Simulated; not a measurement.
# Pd2Nb, a composed functional: a self-consistent calculation at fixed positions

Program: an electronic-structure code (development build), plane waves with its own PAW datasets. The cell is a known structure type with other elements put in, at an estimated volume. It was generated, and needn't be a real material.

## Input

Lengths are in Å, energies in eV and positions fractional. Keys for the starting density, mixing and convergence are left out.

```yaml
crystal:
  lattice:
    - [4.324488, 0.0, 0.0]
    - [-2.162244, 3.745119, 0.0]
    - [0.0, 0.0, 2.551542]
  atoms:
    - { symbol: Pd, position: [0.3333, 0.6667, 0.5], spin: 0.7 }
    - { symbol: Pd, position: [0.6666, 0.3333, 0.5], spin: 0.7 }
    - { symbol: Nb, position: [0.0, 0.0, 0.0], spin: 0.7 }
  symmetry: { detect: false, time_reversal: true }
kpoints:
  mp_grid: { grid: [3, 3, 4], shift: [0, 0, 0] }
magnetization:
  spin_polarized: true
scf:
  occupations: { method: fermi_dirac }
hamiltonian:
  pseudopotentials: { kind: paw }
  xc:
    exchange: pbe
    correlation: pbe
    exx: { coeff: 0.389, omega: 0.171 }
basis:
  ecutwfc: 420
```

## Result

The hybrid ran on the mesh above. Its free energy and density were then corrected to a 5×5×7 mesh, by adding the change that a PBE run showed between the two meshes.

- Free energy: -18509.2921 eV per cell, -6169.7640 eV per atom (its zero depends on the PAW datasets)
- Valence electrons: 49
- k-points at the start of the run: 19
- Spin: collinear
- Total spin moment of the cell: about 0.1 μB

Electrons near each atom are the smooth valence density's integral over a sphere (radii in Å: Pd 1.40, Nb 1.40). The spheres may overlap, only waves up to 11 Å⁻¹ are summed, and the values aren't ionic charges. The spin moments are the program's own, from other spheres that don't overlap.

| Atom | Electrons | Spin moment, μB |
|---|---|---|
| Pd 1 | 17.94 | 0.00 |
| Pd 2 | 17.94 | 0.00 |
| Nb 3 | 11.58 | 0.04 |

Long-wave Fourier components of the smooth valence density, as the integral over the cell of the density times exp(-iG·r), in electrons:

| h k l | d, Å | Re | Im |
|---|---|---|---|
| 0 1 0 | 3.745 | -5.18 | 0.00 |
| 1 0 0 | 3.745 | -5.18 | 0.00 |
| 1 -1 0 | 3.745 | -5.18 | 0.00 |
| 0 0 1 | 2.551 | -14.9 | 0.00 |
| 1 1 0 | 2.162 | 20.8 | 0.01 |
| 1 -2 0 | 2.162 | 20.8 | 0.01 |
| 2 -1 0 | 2.162 | 20.8 | 0.01 |
| 0 1 1 | 2.109 | 11.9 | 0.00 |
| 0 1 -1 | 2.109 | 11.9 | 0.00 |
| 1 0 1 | 2.109 | 11.9 | 0.00 |
| 1 0 -1 | 2.109 | 11.9 | 0.00 |
| 1 -1 1 | 2.109 | 11.9 | 0.00 |
| 1 -1 -1 | 2.109 | 11.9 | 0.00 |
| 0 2 0 | 1.873 | -3.38 | 0.00 |

This state isn't known to be the ground state. The atoms' spin moments are those before the correction to the finer mesh.
